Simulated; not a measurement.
# IYbBi2O4N, revPBE +U: a self-consistent calculation at fixed positions

Program: an electronic-structure code (development build), plane waves with its own PAW datasets. The cell is a crystal's, with a point defect. It was generated, and needn't be a real material.

## Input

Lengths are in Å, energies in eV and positions fractional. Keys for the starting density, mixing and convergence are left out.

```yaml
crystal:
  lattice:
    - [4.027792, -0.009315, 0.024677]
    - [-0.009315, 4.090539, 0.015983]
    - [0.060803, 0.039383, 9.959747]
  atoms:
    - { symbol: I, position: [0.938514, 0.998021, 0.509567], spin: 0.0 }
    - { symbol: Yb, position: [0.903442, 0.027535, 0.017757], spin: 1.0 }
    - { symbol: Bi, position: [0.52058, 0.603183, 0.733192], spin: 0.0 }
    - { symbol: Bi, position: [0.435029, 0.511924, 0.263887], spin: 0.0 }
    - { symbol: O, position: [0.479947, 0.023193, 0.866114], spin: 0.0 }
    - { symbol: O, position: [0.94361, 0.509703, 0.863329], spin: 0.0 }
    - { symbol: O, position: [0.451895, 0.944659, 0.114543], spin: 0.0 }
    - { symbol: O, position: [0.007197, 0.492047, 0.144791], spin: 0.0 }
    - { symbol: "N", position: [0.474207, 0.575555, 0.958039], spin: 0.0 }
kpoints:
  mp_grid: { grid: [5, 5, 2], shift: [0.5, 0.5, 0.5] }
magnetization:
  spin_polarized: true
scf:
  occupations: { method: fermi_dirac }
hamiltonian:
  pseudopotentials: { kind: paw }
  xc: revpbe
  hubbard:
    projectors: all-electron-ortho-atomic
    sites: [{ species: Yb, l: f, u_eff: 5.22 }]
    double_counting: amf
basis:
  ecutwfc: 420
```

## Result

- Free energy: -48795.4479 eV per cell, -5421.7164 eV per atom (its zero depends on the PAW datasets)
- Energy extrapolated to zero smearing: -48795.4011 eV per cell
- Valence electrons: 100
- k-points at the start of the run: 25
- Spin: collinear
- Total spin moment of the cell: about 0.1 μB

Electrons near each atom are the smooth valence density's integral over a sphere (radii in Å: I 1.40, Yb 1.40, Bi 1.40, O 0.95, N 1.02). The spheres may overlap, only waves up to 11 Å⁻¹ are summed, and the values aren't ionic charges. The spin moments are the program's own, from other spheres that don't overlap.

| Atom | Electrons | Spin moment, μB |
|---|---|---|
| I 1 | 15.11 | 0.00 |
| Yb 2 | 21.93 | 0.98 |
| Bi 3 | 12.78 | 0.00 |
| Bi 4 | 12.64 | 0.00 |
| O 5 | 5.57 | -0.09 |
| O 6 | 5.54 | -0.11 |
| O 7 | 5.65 | 0.00 |
| O 8 | 5.65 | -0.01 |
| N 9 | 4.42 | -0.52 |

Eigenvalues of the Hubbard occupation matrices (spin up; spin down):

- Yb 2 4f: 1.00 1.00 1.00 1.00 1.00 1.00 1.00; 0.02 1.00 1.00 1.00 1.00 1.00 1.00

Long-wave Fourier components of the smooth valence density, as its integral over the cell times exp(-iG·r), in electrons:

| h k l | d, Å | Re | Im |
|---|---|---|---|
| 0 0 1 | 9.959 | 24.4 | 0.00 |
| 0 0 2 | 4.979 | 12.9 | -4.29 |
| 0 1 0 | 4.090 | 9.02 | 6.65 |
| 1 0 0 | 4.027 | 3.85 | 11.5 |
| 0 1 1 | 3.794 | 0.12 | -0.97 |
| 0 1 -1 | 3.773 | 9.35 | -1.92 |
| 1 0 1 | 3.750 | -4.68 | 1.24 |
| 1 0 -1 | 3.718 | 7.08 | 8.48 |
| 0 0 3 | 3.320 | -2.12 | -1.64 |
| 0 1 2 | 3.173 | 41.8 | -12.8 |
| 1 0 2 | 3.150 | 34.8 | 8.81 |
| 0 1 -2 | 3.148 | 38.9 | -0.11 |
| 1 0 -2 | 3.113 | 32.4 | 20.3 |
| 1 -1 0 | 2.877 | 19.2 | 21.5 |

This state isn't known to be the ground state.
